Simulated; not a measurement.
# NiYbO2, a composed functional: a self-consistent calculation at fixed positions

Program: an electronic-structure code (development build), plane waves with its own PAW datasets. The cell is a known structure type with other elements put in, then strained and with its atoms displaced. It was generated, and needn't be a real material.

## Input

Lengths are in Å, energies in eV and positions fractional. Keys for the starting density, mixing and convergence are left out.

```yaml
crystal:
  lattice:
    - [3.561335, -0.023792, 0.001696]
    - [-1.801272, 3.121624, -0.001064]
    - [0.01626, -2.07352, 5.381156]
  atoms:
    - { symbol: Ni, position: [0.992712, 0.011117, 0.003948] }
    - { symbol: Yb, position: [0.505025, 0.992314, 0.499851] }
    - { symbol: O, position: [0.105637, 0.210228, 0.325856] }
    - { symbol: O, position: [0.905547, 0.786297, 0.684833] }
kpoints:
  mp_grid: { grid: [6, 6, 4], shift: [0.0, 0.5, 0.0] }
magnetization:
  spin_polarized: false
scf:
  occupations: { method: fermi_dirac, width: 0.1169 }
  lower_state_search: standard
hamiltonian:
  pseudopotentials: { kind: paw }
  xc: { exchange: r2scan, correlation: pbesol }
basis:
  ecutwfc: 500
```

## Result

- Free energy: -20810.2794 eV per cell, -5202.5698 eV per atom (its zero depends on the PAW datasets)
- Energy extrapolated to zero smearing: -20810.0978 eV per cell
- Valence electrons: 54
- k-points at the start of the run: 72
- Spin: not polarised

Electrons near each atom are the smooth valence density's integral over a sphere (radii in Å: Ni 1.38, Yb 1.40, O 0.95). The spheres may overlap, only waves up to 11 Å⁻¹ are summed, and the values aren't ionic charges.

| Atom | Electrons |
|---|---|
| Ni 1 | 18.41 |
| Yb 2 | 22.12 |
| O 3 | 5.83 |
| O 4 | 5.82 |

Long-wave Fourier components of the smooth valence density, as its integral over the cell times exp(-iG·r), in electrons:

| h k l | d, Å | Re | Im |
|---|---|---|---|
| 0 0 1 | 5.381 | -9.25 | -0.26 |
| 0 1 -1 | 3.054 | 4.21 | -1.08 |
| 1 -1 0 | 3.052 | 4.05 | 2.57 |
| 1 0 0 | 3.019 | 4.49 | 0.88 |
| 0 1 0 | 2.901 | 31.4 | -0.13 |
| 1 -1 1 | 2.901 | 31.5 | -0.24 |
| 1 0 -1 | 2.871 | 30.7 | 0.41 |
| 0 0 2 | 2.691 | 23.0 | -0.26 |
| 0 1 -2 | 2.463 | 19.5 | -0.13 |
| 1 -1 -1 | 2.462 | 19.3 | 0.64 |
| 1 0 1 | 2.446 | 19.6 | 0.28 |
| 1 -1 2 | 2.240 | -8.73 | 2.58 |
| 0 1 1 | 2.240 | -8.79 | -1.59 |
| 1 0 -2 | 2.225 | -8.62 | 1.32 |

This state isn't known to be the ground state.
